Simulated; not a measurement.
# PbNiO6Sr2, r2SCAN: a self-consistent calculation at fixed positions

Program: an electronic-structure code (development build), plane waves with its own PAW datasets. The cell is a known structure type with other elements put in, at an estimated volume. It was generated, and needn't be a real material.

## Input

Lengths are in Å, energies in eV and positions fractional. Keys for the starting density, mixing and convergence are left out.

```yaml
crystal:
  lattice:
    - [0.0, 5.776064, 0.0]
    - [5.776064, 0.0, 0.0]
    - [2.888032, 2.888032, -4.123774]
  atoms:
    - { symbol: Pb, position: [0.5, 0.5, 0.0] }
    - { symbol: Ni, position: [0.0, 0.0, 0.0] }
    - { symbol: O, position: [0.2277, 0.2861, 0.0] }
    - { symbol: O, position: [0.2861, 0.7723, 0.0] }
    - { symbol: O, position: [0.7723, 0.7139, 0.0] }
    - { symbol: O, position: [0.7139, 0.2277, 0.0] }
    - { symbol: O, position: [0.2571, 0.2571, 0.4858] }
    - { symbol: O, position: [0.7429, 0.7429, 0.5142] }
    - { symbol: Sr, position: [0.75, 0.25, 0.5] }
    - { symbol: Sr, position: [0.25, 0.75, 0.5] }
kpoints:
  mp_grid: { grid: [4, 4, 5], shift: [0.0, 0.0, 0.0] }
magnetization:
  spin_polarized: false
scf:
  occupations: { method: tetrahedron }
  lower_state_search: "off"
hamiltonian:
  pseudopotentials: { kind: paw }
  xc: r2scan
basis:
  ecutwfc: 500
```

## Result

- Free energy: -28287.7623 eV per cell, -2828.7762 eV per atom (its zero depends on the PAW datasets)
- Valence electrons: 88
- k-points at the start of the run: 42
- Spin: not polarised

Electrons near each atom are the smooth valence density's integral over a sphere (radii in Å: Pb 1.40, Ni 1.38, O 0.95, Sr 1.40). The spheres may overlap, only waves up to 11 Å⁻¹ are summed, and the values aren't ionic charges.

| Atom | Electrons |
|---|---|
| Pb 1 | 12.91 |
| Ni 2 | 17.32 |
| O 3 | 5.67 |
| O 4 | 5.67 |
| O 5 | 5.67 |
| O 6 | 5.67 |
| O 7 | 5.66 |
| O 8 | 5.66 |
| Sr 9 | 7.95 |
| Sr 10 | 7.95 |

Long-wave Fourier components of the smooth valence density, as its integral over the cell times exp(-iG·r), in electrons:

| h k l | d, Å | Re | Im |
|---|---|---|---|
| 0 1 0 | 4.731 | 3.89 | 0.00 |
| 0 1 1 | 4.731 | 3.89 | 0.00 |
| 1 0 0 | 4.731 | 3.89 | 0.00 |
| 1 0 1 | 4.731 | 3.89 | 0.00 |
| 0 0 1 | 4.124 | 22.5 | 0.00 |
| 1 1 1 | 4.084 | 21.8 | 0.00 |
| 1 -1 0 | 4.084 | 21.8 | 0.00 |
| 1 1 0 | 2.902 | 19.7 | 0.00 |
| 1 1 2 | 2.902 | 19.7 | 0.00 |
| 1 -1 1 | 2.902 | 19.7 | 0.00 |
| 1 -1 -1 | 2.902 | 19.7 | 0.00 |
| 0 2 1 | 2.888 | 21.5 | 0.00 |
| 2 0 1 | 2.888 | 21.5 | 0.00 |
| 0 1 2 | 2.482 | 6.49 | 0.00 |

This state isn't known to be the ground state.
